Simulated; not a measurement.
# Co2Nb2O8, r2SCAN: a self-consistent calculation at fixed positions

Program: an electronic-structure code (development build), plane waves with its own PAW datasets. The cell is disordered. It was generated, and needn't be a real material.

## Input

Lengths are in Å, energies in eV and positions fractional. Keys for the starting density, mixing and convergence are left out.

```yaml
crystal:
  lattice:
    - [5.54024, 0.009551, -0.718387]
    - [0.667162, 4.82739, 0.635875]
    - [-0.496349, 0.431189, 6.067093]
  atoms:
    - { symbol: Co, position: [0.068676, 0.383145, 0.357534] }
    - { symbol: Co, position: [0.922559, 0.303879, 0.795781] }
    - { symbol: Nb, position: [0.128866, 0.815326, 0.63476] }
    - { symbol: Nb, position: [0.456049, 0.592266, 0.144125] }
    - { symbol: O, position: [0.786496, 0.202883, 0.121364] }
    - { symbol: O, position: [0.84281, 0.822424, 0.241985] }
    - { symbol: O, position: [0.713217, 0.675944, 0.503822] }
    - { symbol: O, position: [0.504915, 0.195843, 0.613015] }
    - { symbol: O, position: [0.432719, 0.961249, 0.39251] }
    - { symbol: O, position: [0.116944, 0.99907, 0.191937] }
    - { symbol: O, position: [0.715221, 0.136062, 0.413767] }
    - { symbol: O, position: [0.597834, 0.654863, 0.76858] }
kpoints:
  mp_grid: { grid: [4, 4, 3], shift: [0.0, 0.5, 0.5] }
magnetization:
  spin_polarized: false
scf:
  occupations: { method: fermi_dirac }
  lower_state_search: "off"
hamiltonian:
  pseudopotentials: { kind: paw }
  xc: r2scan
basis:
  ecutwfc: 500
```

## Result

- Free energy: -23904.2878 eV per cell, -1992.0240 eV per atom (its zero depends on the PAW datasets)
- Energy extrapolated to zero smearing: -23904.0754 eV per cell
- Valence electrons: 108
- k-points at the start of the run: 24
- Spin: not polarised

Electrons near each atom are the smooth valence density's integral over a sphere (radii in Å: Co 1.39, Nb 1.40, O 0.95). The spheres may overlap, only waves up to 11 Å⁻¹ are summed, and the values aren't ionic charges.

| Atom | Electrons |
|---|---|
| Co 1 | 16.11 |
| Co 2 | 15.98 |
| Nb 3 | 10.69 |
| Nb 4 | 10.61 |
| O 5 | 5.42 |
| O 6 | 5.39 |
| O 7 | 5.39 |
| O 8 | 5.30 |
| O 9 | 5.37 |
| O 10 | 5.38 |
| O 11 | 5.37 |
| O 12 | 5.39 |

Long-wave Fourier components of the smooth valence density, as its integral over the cell times exp(-iG·r), in electrons:

| h k l | d, Å | Re | Im |
|---|---|---|---|
| 0 0 1 | 5.825 | -17.5 | -8.96 |
| 1 0 0 | 5.389 | 15.5 | 8.47 |
| 0 1 0 | 4.762 | -6.06 | -8.81 |
| 1 0 -1 | 4.525 | 2.97 | 1.56 |
| 0 1 1 | 4.158 | -2.45 | -3.90 |
| 1 1 0 | 3.902 | 4.32 | -18.7 |
| 1 0 1 | 3.558 | -7.28 | 4.53 |
| 0 1 -1 | 3.346 | -5.70 | 1.69 |
| 1 -1 -1 | 3.332 | -1.98 | 14.4 |
| 1 -1 0 | 3.308 | -10.3 | 16.0 |
| 1 1 1 | 3.253 | 26.3 | 0.33 |
| 1 1 -1 | 3.231 | 8.32 | -13.5 |
| 0 0 2 | 2.912 | -18.9 | 3.29 |
| 1 0 -2 | 2.861 | -10.5 | -14.3 |

This state isn't known to be the ground state.
